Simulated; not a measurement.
# AuO3, r2SCAN: a self-consistent calculation at fixed positions

Program: an electronic-structure code (development build), plane waves with its own PAW datasets. The system is an isolated atom, molecule or cluster in a periodic box.

## Input

Lengths are in Å, energies in eV and positions fractional. Keys for the starting density, mixing and convergence are left out.

```yaml
crystal:
  lattice:
    - [11.04058, 0.0, 0.0]
    - [0.0, 11.04058, 0.0]
    - [0.0, 0.0, 11.04058]
  atoms:
    - { symbol: Au, position: [0.5, 0.5, 0.5] }
    - { symbol: O, position: [0.651756455, 0.5, 0.562344103] }
    - { symbol: O, position: [0.424121773, 0.631424945, 0.562344103] }
    - { symbol: O, position: [0.424121773, 0.368575055, 0.562344103] }
kpoints:
  mp_grid: { grid: [1, 1, 1], shift: [0.0, 0.0, 0.0] }
magnetization:
  spin_polarized: true
scf:
  occupations: { method: fermi_dirac }
hamiltonian:
  pseudopotentials: { kind: paw }
  xc: r2scan
basis:
  ecutwfc: 500
```

## Result

- Free energy: -14855.1115 eV per cell, -3713.7779 eV per atom (its zero depends on the PAW datasets)
- Energy extrapolated to zero smearing: -14855.0567 eV per cell
- Valence electrons: 37
- k-points at the start of the run: 1 (the crystal's symmetry wasn't imposed)
- Spin: collinear
- Total spin moment of the cell: about -1.0 μB

Electrons near each atom are the smooth valence density's integral over a sphere (radii in Å: Au 1.40, O 0.95). The spheres may overlap, only waves up to 11 Å⁻¹ are summed, and the values aren't ionic charges. The spin moments are the program's own, from other spheres that don't overlap.

| Atom | Electrons | Spin moment, μB |
|---|---|---|
| Au 1 | 18.56 | -0.11 |
| O 2 | 5.49 | -0.22 |
| O 3 | 5.48 | -0.23 |
| O 4 | 5.47 | -0.31 |

Long-wave Fourier components of the smooth valence density, as its integral over the cell times exp(-iG·r), in electrons:

| h k l | d, Å | Re | Im |
|---|---|---|---|
| 0 0 1 | 11.041 | -34.4 | 6.92 |
| 0 1 0 | 11.041 | -31.9 | 0.02 |
| 1 0 0 | 11.041 | -31.9 | -0.60 |
| 0 1 1 | 7.807 | 29.8 | -5.31 |
| 0 1 -1 | 7.807 | 29.8 | 5.28 |
| 1 0 1 | 7.807 | 30.0 | -4.75 |
| 1 0 -1 | 7.807 | 29.5 | 5.84 |
| 1 1 0 | 7.807 | 27.5 | -1.15 |
| 1 -1 0 | 7.807 | 27.4 | -1.13 |
| 1 1 1 | 6.374 | -25.4 | 4.95 |
| 1 1 -1 | 6.374 | -26.2 | -2.87 |
| 1 -1 1 | 6.374 | -25.3 | 4.91 |
| 1 -1 -1 | 6.374 | -26.2 | -2.88 |
| 0 0 2 | 5.520 | 27.6 | -11.8 |

This state isn't known to be the ground state.
